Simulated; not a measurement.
# Ag2, PBE: a self-consistent calculation at fixed positions

Program: an electronic-structure code (development build), plane waves with its own PAW datasets. The cell is a known structure type with other elements put in, then strained and with its atoms displaced. It was generated, and needn't be a real material.

## Input

Lengths are in Å, energies in eV and positions fractional. Keys for the starting density, mixing and convergence are left out.

```yaml
crystal:
  lattice:
    - [3.326922, 0.005818, -0.005646]
    - [0.005818, 3.329859, -0.009421]
    - [-0.005646, -0.009421, 3.323106]
  atoms:
    - { symbol: Ag, position: [0.067041, 0.973364, 0.940034] }
    - { symbol: Ag, position: [0.598441, 0.479477, 0.494335] }
kpoints:
  mp_grid: { grid: [5, 5, 5], shift: [0.5, 0.0, 0.0] }
magnetization:
  spin_polarized: false
scf:
  occupations: { method: fermi_dirac }
  lower_state_search: "off"
hamiltonian:
  pseudopotentials: { kind: paw }
  xc: pbe
basis:
  ecutwfc: 420
```

## Result

- Free energy: -15180.9792 eV per cell, -7590.4896 eV per atom (its zero depends on the PAW datasets)
- Energy extrapolated to zero smearing: -15180.9750 eV per cell
- Valence electrons: 38
- k-points at the start of the run: 63
- Spin: not polarised

Electrons near each atom are the smooth valence density's integral over a sphere (radii in Å: Ag 1.40). The spheres may overlap, only waves up to 11 Å⁻¹ are summed, and the values aren't ionic charges.

| Atom | Electrons |
|---|---|
| Ag 1 | 18.04 |
| Ag 2 | 18.04 |

Long-wave Fourier components of the smooth valence density, as its integral over the cell times exp(-iG·r), in electrons:

| h k l | d, Å | Re | Im |
|---|---|---|---|
| 0 1 0 | 3.330 | -0.08 | 0.52 |
| 1 0 0 | 3.327 | 1.33 | 2.32 |
| 0 0 1 | 3.323 | -0.94 | 4.51 |
| 0 1 -1 | 2.359 | 20.1 | -1.17 |
| 1 1 0 | 2.358 | 18.9 | -7.35 |
| 1 0 -1 | 2.355 | 15.2 | -13.5 |
| 1 -1 0 | 2.349 | 15.9 | -12.5 |
| 1 0 1 | 2.347 | 18.6 | -6.03 |
| 0 1 1 | 2.345 | 18.7 | 6.91 |
| 1 1 -1 | 1.929 | -0.46 | -0.70 |
| 1 -1 1 | 1.920 | 1.74 | 3.50 |
| 1 1 1 | 1.917 | 0.74 | 4.43 |
| 1 -1 -1 | 1.917 | -1.10 | -0.92 |
| 0 2 0 | 1.665 | 12.0 | 3.65 |

This state isn't known to be the ground state.
